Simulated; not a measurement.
# Bi4Fe4O12, PBE +U: a self-consistent calculation at fixed positions

Program: an electronic-structure code (development build), plane waves with its own PAW datasets. The cell matches entry 4336775 of the Crystallography Open Database, at 0.999 times its volume per atom.

## Input

Lengths are in Å, energies in eV and positions fractional. Keys for the starting density, mixing and convergence are left out.

```yaml
crystal:
  lattice:
    - [0.0, 3.22043856, 9.24512769]
    - [-2.78897541, -1.61021928, 9.24512769]
    - [2.78897541, -1.61021928, 9.24512769]
  atoms:
    - { symbol: Bi, position: [0.0, 0.0, 0.0] }
    - { symbol: Bi, position: [0.5, 0.5, 0.5] }
    - { symbol: Bi, position: [0.25, 0.25, 0.25] }
    - { symbol: Bi, position: [0.75, 0.75, 0.75] }
    - { symbol: Fe, position: [0.1104, 0.1104, 0.1104] }
    - { symbol: Fe, position: [0.6104, 0.6104, 0.6104] }
    - { symbol: Fe, position: [0.3604, 0.3604, 0.3604] }
    - { symbol: Fe, position: [0.8604, 0.8604, 0.8604] }
    - { symbol: O, position: [0.49325, 0.02985, 0.90445] }
    - { symbol: O, position: [0.99325, 0.52985, 0.40445] }
    - { symbol: O, position: [0.40445, 0.99325, 0.52985] }
    - { symbol: O, position: [0.90445, 0.49325, 0.02985] }
    - { symbol: O, position: [0.02985, 0.90445, 0.49325] }
    - { symbol: O, position: [0.52985, 0.40445, 0.99325] }
    - { symbol: O, position: [0.27985, 0.74325, 0.15445] }
    - { symbol: O, position: [0.77985, 0.24325, 0.65445] }
    - { symbol: O, position: [0.24325, 0.65445, 0.77985] }
    - { symbol: O, position: [0.74325, 0.15445, 0.27985] }
    - { symbol: O, position: [0.15445, 0.27985, 0.74325] }
    - { symbol: O, position: [0.65445, 0.77985, 0.24325] }
kpoints:
  mp_grid: { grid: [4, 4, 4], shift: [0.0, 0.0, 0.0] }
magnetization:
  spin_polarized: true
scf:
  occupations: { method: cold, width: 0.1577 }
hamiltonian:
  pseudopotentials: { kind: paw }
  xc: pbe
  hubbard:
    projectors: all-electron-ortho-atomic
    sites: [{ species: Fe, l: d, u: 7.52, j: 0.76 }]
total_charge: 1
basis:
  ecutwfc: 420
```

## Result

- Free energy: -74312.2525 eV per cell, -3715.6126 eV per atom (its zero depends on the PAW datasets)
- Energy extrapolated to zero smearing: -74312.2550 eV per cell
- Valence electrons: 195
- k-points at the start of the run: 36 (the crystal's symmetry wasn't imposed)
- Spin: collinear
- Total spin moment of the cell: about 0.0 μB

Electrons near each atom are the smooth valence density's integral over a sphere (radii in Å: Bi 1.40, Fe 1.40, O 0.95). The spheres may overlap, only waves up to 11 Å⁻¹ are summed, and the values aren't ionic charges. The spin moments are the program's own, from other spheres that don't overlap.

| Atom | Electrons | Spin moment, μB |
|---|---|---|
| Bi 1 | 12.62 | -0.01 |
| Bi 2 | 12.62 | -0.01 |
| Bi 3 | 12.62 | 0.01 |
| Bi 4 | 12.62 | 0.01 |
| Fe 5 | 15.74 | 3.90 |
| Fe 6 | 15.74 | 3.90 |
| Fe 7 | 15.74 | -3.90 |
| Fe 8 | 15.74 | -3.90 |
| O 9 | 5.68 | 0.02 |
| O 10 | 5.68 | 0.02 |
| O 11 | 5.68 | 0.02 |
| O 12 | 5.68 | 0.02 |
| O 13 | 5.68 | 0.02 |
| O 14 | 5.68 | 0.02 |
| O 15 | 5.68 | -0.02 |
| O 16 | 5.68 | -0.02 |
| O 17 | 5.68 | -0.02 |
| O 18 | 5.68 | -0.02 |
| O 19 | 5.68 | -0.02 |
| O 20 | 5.68 | -0.02 |

Long-wave Fourier components of the smooth valence density, as its integral over the cell times exp(-iG·r), in electrons:

| h k l | d, Å | Re | Im |
|---|---|---|---|
| 2 1 1 | 3.964 | -19.4 | -31.5 |
| 1 1 2 | 3.964 | -19.4 | -31.5 |
| 1 2 1 | 3.964 | -19.4 | -31.5 |
| 2 3 3 | 2.817 | 52.6 | 16.5 |
| 3 2 3 | 2.817 | 52.6 | 16.5 |
| 3 3 2 | 2.817 | 52.6 | 16.5 |
| 1 0 -1 | 2.789 | 52.4 | 0.00 |
| 1 -1 0 | 2.789 | 52.4 | 0.00 |
| 0 1 -1 | 2.789 | 52.4 | 0.00 |
| 3 2 1 | 2.388 | -17.4 | 13.4 |
| 1 2 3 | 2.388 | 17.4 | -13.4 |
| 1 3 2 | 2.388 | -17.4 | 13.4 |
| 3 1 2 | 2.388 | 17.4 | -13.4 |
| 2 1 3 | 2.388 | -17.4 | 13.4 |

This state isn't known to be the ground state.
